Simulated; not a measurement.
# La2Ni4, PBE: a self-consistent calculation at fixed positions

Program: an electronic-structure code (development build), plane waves with its own PAW datasets. The cell matches entry 1538888 of the Crystallography Open Database, at 1.051 times its volume per atom.

## Input

Lengths are in Å, energies in eV and positions fractional. Keys for the starting density, mixing and convergence are left out.

```yaml
crystal:
  lattice:
    - [0.0, 3.684562, 3.684562]
    - [3.684562, 0.0, 3.684562]
    - [3.684562, 3.684562, 0.0]
  atoms:
    - { symbol: La, position: [0.0, 0.0, 0.0] }
    - { symbol: La, position: [0.25, 0.25, 0.25] }
    - { symbol: Ni, position: [0.625, 0.625, 0.625] }
    - { symbol: Ni, position: [0.125, 0.625, 0.625] }
    - { symbol: Ni, position: [0.625, 0.625, 0.125] }
    - { symbol: Ni, position: [0.625, 0.125, 0.625] }
kpoints:
  mp_grid: { grid: [4, 4, 4], shift: [0.0, 0.0, 0.0] }
magnetization:
  spin_polarized: false
scf:
  occupations: { method: fermi_dirac, width: 0.0349 }
  lower_state_search: "off"
hamiltonian:
  pseudopotentials: { kind: paw }
  xc: pbe
basis:
  ecutwfc: 420
```

## Result

- Free energy: -35860.9799 eV per cell, -5976.8300 eV per atom (its zero depends on the PAW datasets)
- Energy extrapolated to zero smearing: -35860.9740 eV per cell
- Valence electrons: 94
- k-points at the start of the run: 8
- Spin: not polarised

Electrons near each atom are the smooth valence density's integral over a sphere (radii in Å: La 1.40, Ni 1.38). The spheres may overlap, only waves up to 11 Å⁻¹ are summed, and the values aren't ionic charges.

| Atom | Electrons |
|---|---|
| La 1 | 8.46 |
| La 2 | 8.46 |
| Ni 3 | 17.64 |
| Ni 4 | 17.64 |
| Ni 5 | 17.64 |
| Ni 6 | 17.64 |

Long-wave Fourier components of the smooth valence density, as its integral over the cell times exp(-iG·r), in electrons:

| h k l | d, Å | Re | Im |
|---|---|---|---|
| 0 0 1 | 4.255 | -15.6 | 15.6 |
| 0 1 0 | 4.255 | -15.6 | 15.6 |
| 1 0 0 | 4.255 | -15.6 | 15.6 |
| 1 1 1 | 4.255 | -15.6 | -15.6 |
| 0 1 -1 | 2.605 | 6.01 | 0.00 |
| 1 0 -1 | 2.605 | 6.01 | 0.00 |
| 1 1 2 | 2.605 | 6.01 | 0.00 |
| 1 2 1 | 2.605 | 6.01 | 0.00 |
| 1 -1 0 | 2.605 | 6.01 | 0.00 |
| 2 1 1 | 2.605 | 6.01 | 0.00 |
| 0 1 2 | 2.222 | 18.1 | 18.1 |
| 0 2 1 | 2.222 | 18.1 | 18.1 |
| 1 0 2 | 2.222 | 18.1 | 18.1 |
| 1 1 -1 | 2.222 | 18.1 | -18.1 |

This state isn't known to be the ground state.
